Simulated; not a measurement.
# Tl3Pt3, r2SCAN: a self-consistent calculation at fixed positions

Program: an electronic-structure code (development build), plane waves with its own PAW datasets. The cell is strained, with displaced atoms. It was generated, and needn't be a real material.

## Input

Lengths are in Å, energies in eV and positions fractional. Keys for the starting density, mixing and convergence are left out.

```yaml
crystal:
  lattice:
    - [2.79631, 4.861882, 0.002554]
    - [-2.811919, 4.870894, 0.003296]
    - [-0.000614, 0.002796, 4.646626]
  atoms:
    - { symbol: Tl, position: [0.465462, 0.51842, 0.949854] }
    - { symbol: Tl, position: [0.544648, 0.957193, 0.014742] }
    - { symbol: Tl, position: [0.003872, 0.515435, 0.991926] }
    - { symbol: Pt, position: [0.028823, 0.003776, 0.027745] }
    - { symbol: Pt, position: [0.315419, 0.346498, 0.48965] }
    - { symbol: Pt, position: [0.649848, 0.649978, 0.487137] }
kpoints:
  mp_grid: { grid: [4, 4, 4], shift: [0.5, 0.0, 0.5] }
magnetization:
  spin_polarized: false
scf:
  occupations: { method: fermi_dirac }
  lower_state_search: "off"
hamiltonian:
  pseudopotentials: { kind: paw }
  xc: r2scan
basis:
  ecutwfc: 500
```

## Result

- Free energy: -71981.1768 eV per cell, -11996.8628 eV per atom (its zero depends on the PAW datasets)
- Energy extrapolated to zero smearing: -71981.1195 eV per cell
- Valence electrons: 93
- k-points at the start of the run: 32
- Spin: not polarised

Electrons near each atom are the smooth valence density's integral over a sphere (radii in Å: Tl 1.40, Pt 1.40). The spheres may overlap, only waves up to 11 Å⁻¹ are summed, and the values aren't ionic charges.

| Atom | Electrons |
|---|---|
| Tl 1 | 11.68 |
| Tl 2 | 11.61 |
| Tl 3 | 11.65 |
| Pt 4 | 16.96 |
| Pt 5 | 16.92 |
| Pt 6 | 16.96 |

Long-wave Fourier components of the smooth valence density, as its integral over the cell times exp(-iG·r), in electrons:

| h k l | d, Å | Re | Im |
|---|---|---|---|
| 1 1 0 | 4.866 | -7.66 | -2.16 |
| 0 1 0 | 4.866 | -12.4 | 4.22 |
| 1 0 0 | 4.853 | -9.26 | -3.89 |
| 0 0 1 | 4.647 | 13.7 | -1.99 |
| 1 1 1 | 3.363 | 12.5 | 1.92 |
| 0 1 1 | 3.362 | 18.1 | -0.96 |
| 0 1 -1 | 3.359 | 18.1 | 8.02 |
| 1 1 -1 | 3.359 | 14.4 | -0.84 |
| 1 0 1 | 3.357 | 17.0 | -2.89 |
| 1 0 -1 | 3.356 | 16.1 | 1.92 |
| 1 2 0 | 2.812 | 23.6 | -2.67 |
| 2 1 0 | 2.804 | 23.0 | -2.19 |
| 1 -1 0 | 2.804 | 24.5 | 5.35 |
| 2 2 0 | 2.433 | 12.7 | -6.42 |

This state isn't known to be the ground state.
